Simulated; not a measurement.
# SrHGaSi, r2SCAN: a self-consistent calculation at fixed positions

Program: an electronic-structure code (development build), plane waves with its own PAW datasets. The cell is a crystal's, with a point defect. It was generated, and needn't be a real material.

## Input

Lengths are in Å, energies in eV and positions fractional. Keys for the starting density, mixing and convergence are left out.

```yaml
crystal:
  lattice:
    - [2.100593, 3.679178, -0.069228]
    - [-2.154523, 3.710314, -0.015513]
    - [-0.064161, -0.058439, 4.981034]
  atoms:
    - { symbol: Sr, position: [0.998001, 0.00176, 0.001246] }
    - { symbol: H, position: [0.661732, 0.673362, 0.548689] }
    - { symbol: Ga, position: [0.663521, 0.66842, 0.906091] }
    - { symbol: Si, position: [0.3361, 0.329744, 0.443002] }
kpoints:
  mp_grid: { grid: [5, 5, 4], shift: [0.0, 0.5, 0.0] }
magnetization:
  spin_polarized: false
scf:
  occupations: { method: fermi_dirac }
  lower_state_search: "off"
hamiltonian:
  pseudopotentials: { kind: paw }
  xc: r2scan
basis:
  ecutwfc: 500
```

## Result

- Free energy: -7996.0572 eV per cell, -1999.0143 eV per atom (its zero depends on the PAW datasets)
- Energy extrapolated to zero smearing: -7996.0426 eV per cell
- Valence electrons: 28
- k-points at the start of the run: 51
- Spin: not polarised

Electrons near each atom are the smooth valence density's integral over a sphere (radii in Å: Sr 1.40, H 0.66, Ga 1.40, Si 1.40). The spheres may overlap, only waves up to 11 Å⁻¹ are summed, and the values aren't ionic charges.

| Atom | Electrons |
|---|---|
| Sr 1 | 8.39 |
| H 2 | 0.55 |
| Ga 3 | 12.31 |
| Si 4 | 2.79 |

Long-wave Fourier components of the smooth valence density, as the integral over the cell of the density times exp(-iG·r), in electrons:

| h k l | d, Å | Re | Im |
|---|---|---|---|
| 0 0 1 | 4.979 | 13.3 | 5.53 |
| 0 1 0 | 3.711 | -0.42 | 7.90 |
| 1 1 0 | 3.694 | -0.52 | -7.96 |
| 1 0 0 | 3.663 | -0.80 | 7.88 |
| 1 1 -1 | 3.000 | -3.18 | -4.39 |
| 1 0 -1 | 2.999 | 6.26 | 9.34 |
| 0 1 1 | 2.990 | -3.24 | 4.35 |
| 0 1 -1 | 2.960 | 6.37 | 9.12 |
| 1 1 1 | 2.934 | 6.30 | -9.09 |
| 1 0 1 | 2.904 | -3.33 | 4.05 |
| 0 0 2 | 2.489 | 7.53 | 7.33 |
| 1 2 0 | 2.145 | 10.5 | -0.07 |
| 1 -1 0 | 2.127 | 10.4 | 0.31 |
| 2 1 0 | 2.117 | 10.3 | 0.25 |

This state isn't known to be the ground state.
